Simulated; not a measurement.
# Fe4Sb4SeS3, a composed functional: a self-consistent calculation at fixed positions

Program: an electronic-structure code (development build), plane waves with its own PAW datasets. The cell is a crystal's, with a point defect. It was generated, and needn't be a real material.

## Input

Lengths are in Å, energies in eV and positions fractional. Keys for the starting density, mixing and convergence are left out.

```yaml
crystal:
  lattice:
    - [6.108651, 0.055111, -0.003746]
    - [0.054287, 5.902504, -0.058906]
    - [2.297716, -0.034634, 5.556688]
  atoms:
    - { symbol: Fe, position: [0.689316, 0.987164, 0.319069] }
    - { symbol: Fe, position: [0.282991, 0.497588, 0.223583] }
    - { symbol: Fe, position: [0.31615, 0.959472, 0.699757] }
    - { symbol: Fe, position: [0.693977, 0.456076, 0.83216] }
    - { symbol: Sb, position: [0.117813, 0.135532, 0.143231] }
    - { symbol: Sb, position: [0.914929, 0.603946, 0.338424] }
    - { symbol: Sb, position: [0.838784, 0.884305, 0.88398] }
    - { symbol: Sb, position: [0.150542, 0.372544, 0.685983] }
    - { symbol: Se, position: [0.638932, 0.182968, 0.63537] }
    - { symbol: S, position: [0.363496, 0.673347, 0.843916] }
    - { symbol: S, position: [0.397031, 0.848494, 0.351947] }
    - { symbol: S, position: [0.606565, 0.381025, 0.156998] }
kpoints:
  mp_grid: { grid: [3, 3, 3], shift: [0.0, 0.5, 0.5] }
magnetization:
  spin_polarized: false
scf:
  occupations: { method: cold, width: 0.1315 }
  lower_state_search: "off"
hamiltonian:
  pseudopotentials: { kind: paw }
  xc: { exchange: { rpw86: 0.32, slater: 0.68 }, correlation: lda }
basis:
  ecutwfc: 420
```

## Result

- Free energy: -51599.4894 eV per cell, -4299.9574 eV per atom (its zero depends on the PAW datasets)
- Energy extrapolated to zero smearing: -51599.4921 eV per cell
- Valence electrons: 158
- k-points at the start of the run: 14
- Spin: not polarised

Electrons near each atom are the smooth valence density's integral over a sphere (radii in Å: Fe 1.40, Sb 1.40, Se 1.40, S 1.32). The spheres may overlap, only waves up to 11 Å⁻¹ are summed, and the values aren't ionic charges.

| Atom | Electrons |
|---|---|
| Fe 1 | 16.81 |
| Fe 2 | 16.82 |
| Fe 3 | 16.79 |
| Fe 4 | 16.84 |
| Sb 5 | 13.24 |
| Sb 6 | 13.36 |
| Sb 7 | 13.18 |
| Sb 8 | 13.22 |
| Se 9 | 15.63 |
| S 10 | 5.70 |
| S 11 | 5.92 |
| S 12 | 6.11 |

Long-wave Fourier components of the smooth valence density, as its integral over the cell times exp(-iG·r), in electrons:

| h k l | d, Å | Re | Im |
|---|---|---|---|
| 0 1 0 | 5.901 | 1.85 | -9.93 |
| 1 0 0 | 5.645 | -4.68 | 5.33 |
| 0 0 1 | 5.557 | -2.32 | 5.11 |
| 1 0 1 | 5.037 | 2.60 | -10.0 |
| 1 1 0 | 4.130 | -8.38 | 10.9 |
| 0 1 -1 | 4.087 | -15.7 | -2.63 |
| 1 -1 0 | 4.030 | -5.68 | 4.30 |
| 0 1 1 | 4.006 | 1.39 | 8.09 |
| 1 1 1 | 3.838 | 34.2 | 0.13 |
| 1 -1 1 | 3.824 | 53.2 | -11.2 |
| 1 0 -1 | 3.369 | 11.2 | 9.06 |
| 2 0 1 | 3.026 | 0.80 | -6.24 |
| 1 0 2 | 2.985 | -30.9 | 14.8 |
| 1 1 -1 | 2.960 | -4.79 | -17.3 |

This state isn't known to be the ground state.
